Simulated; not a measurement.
# H, PBE: a self-consistent calculation at fixed positions

Program: an electronic-structure code (development build), plane waves with its own PAW datasets. The cell is a known structure type with other elements put in, at an estimated volume. It was generated, and needn't be a real material.

## Input

Lengths are in Å, energies in eV and positions fractional. Keys for the starting density, mixing and convergence are left out.

```yaml
crystal:
  lattice:
    - [0.0, 1.51426, 1.51426]
    - [1.51426, 0.0, 1.51426]
    - [1.51426, 1.51426, 0.0]
  atoms:
    - { symbol: H, position: [0.0, 0.0, 0.0] }
kpoints:
  mp_grid: { grid: [10, 10, 10], shift: [0.0, 0.0, 0.0] }
magnetization:
  spin_polarized: false
scf:
  occupations: { method: fermi_dirac }
  lower_state_search: "off"
hamiltonian:
  pseudopotentials: { kind: paw }
  xc: pbe
basis:
  ecutwfc: 420
```

## Result

- Free energy: -14.1371 eV per cell, -14.1371 eV per atom (its zero depends on the PAW datasets)
- Energy extrapolated to zero smearing: -14.1328 eV per cell
- Valence electrons: 1
- k-points at the start of the run: 47
- Spin: not polarised

Electrons near each atom are the smooth valence density's integral over a sphere (radii in Å: H 0.66). The spheres may overlap, only waves up to 11 Å⁻¹ are summed, and the values aren't ionic charges.

| Atom | Electrons |
|---|---|
| H 1 | 0.40 |

Long-wave Fourier components of the smooth valence density, as its integral over the cell times exp(-iG·r), in electrons:

| h k l | d, Å | Re | Im |
|---|---|---|---|
| 0 0 1 | 1.748 | 0.22 | 0.00 |
| 0 1 0 | 1.748 | 0.22 | 0.00 |
| 1 0 0 | 1.748 | 0.22 | 0.00 |
| 1 1 1 | 1.748 | 0.22 | 0.00 |
| 0 1 1 | 1.514 | 0.16 | 0.00 |
| 1 0 1 | 1.514 | 0.16 | 0.00 |
| 1 1 0 | 1.514 | 0.16 | 0.00 |
| 1 2 1 | 1.071 | 0.07 | 0.00 |
| 2 1 1 | 1.071 | 0.07 | 0.00 |
| 0 1 -1 | 1.071 | 0.07 | 0.00 |
| 1 0 -1 | 1.071 | 0.07 | 0.00 |
| 1 1 2 | 1.071 | 0.07 | 0.00 |
| 1 -1 0 | 1.071 | 0.07 | 0.00 |
| 0 1 2 | 0.913 | 0.04 | 0.00 |

This state isn't known to be the ground state.
